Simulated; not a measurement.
# SnGe2Cl6, a composed functional: a self-consistent calculation at fixed positions

Program: an electronic-structure code (development build), plane waves with its own PAW datasets. The cell is a known structure type with other elements put in, at an estimated volume. It was generated, and needn't be a real material.

## Input

Lengths are in Å, energies in eV and positions fractional. Keys for the starting density, mixing and convergence are left out.

```yaml
crystal:
  lattice:
    - [0.0, 4.863013, 4.863013]
    - [4.863013, 0.0, 4.863013]
    - [4.863013, 4.863013, 0.0]
  atoms:
    - { symbol: Sn, position: [0.0, 0.0, 0.0] }
    - { symbol: Ge, position: [0.25, 0.25, 0.25] }
    - { symbol: Ge, position: [0.75, 0.75, 0.75] }
    - { symbol: Cl, position: [0.76, 0.24, 0.24] }
    - { symbol: Cl, position: [0.24, 0.76, 0.24] }
    - { symbol: Cl, position: [0.24, 0.76, 0.76] }
    - { symbol: Cl, position: [0.76, 0.24, 0.76] }
    - { symbol: Cl, position: [0.24, 0.24, 0.76] }
    - { symbol: Cl, position: [0.76, 0.76, 0.24] }
kpoints:
  mp_grid: { grid: [2, 2, 2], shift: [0, 0, 0] }
magnetization:
  spin_polarized: false
scf:
  occupations: { method: cold, width: 0.191 }
hamiltonian:
  pseudopotentials: { kind: paw }
  xc: { preset: r2scan0, exx: 0.213 }
basis:
  ecutwfc: 500
```

## Result

The hybrid ran on the mesh above. Its free energy and density were then corrected to a 3×3×3 mesh, by adding the change that an r2SCAN run showed between the two meshes.

- Free energy: -21144.9810 eV per cell, -2349.4423 eV per atom (its zero depends on the PAW datasets)
- Valence electrons: 84
- k-points at the start of the run: 3
- Spin: not polarised

Electrons near each atom are the smooth valence density's integral over a sphere (radii in Å: Sn 1.40, Ge 1.40, Cl 1.28). The spheres may overlap, only waves up to 11 Å⁻¹ are summed, and the values aren't ionic charges.

| Atom | Electrons |
|---|---|
| Sn 1 | 12.63 |
| Ge 2 | 12.08 |
| Ge 3 | 12.08 |
| Cl 4 | 6.27 |
| Cl 5 | 6.27 |
| Cl 6 | 6.27 |
| Cl 7 | 6.27 |
| Cl 8 | 6.27 |
| Cl 9 | 6.27 |

Long-wave Fourier components of the smooth valence density, as its integral over the cell times exp(-iG·r), in electrons:

| h k l | d, Å | Re | Im |
|---|---|---|---|
| 0 0 1 | 5.615 | 13.6 | 0.00 |
| 0 1 0 | 5.615 | 13.6 | 0.00 |
| 1 0 0 | 5.615 | 13.6 | 0.00 |
| 1 1 1 | 5.615 | 13.6 | 0.00 |
| 0 1 1 | 4.863 | -1.48 | 0.00 |
| 1 0 1 | 4.863 | -1.48 | 0.00 |
| 1 1 0 | 4.863 | -1.48 | 0.00 |
| 0 1 -1 | 3.439 | 20.9 | 0.00 |
| 1 0 -1 | 3.439 | 20.9 | 0.00 |
| 1 1 2 | 3.439 | 20.9 | 0.00 |
| 1 2 1 | 3.439 | 20.9 | 0.00 |
| 1 -1 0 | 3.439 | 20.9 | 0.00 |
| 2 1 1 | 3.439 | 20.9 | 0.00 |
| 0 1 2 | 2.933 | 7.45 | 0.00 |

This state isn't known to be the ground state.
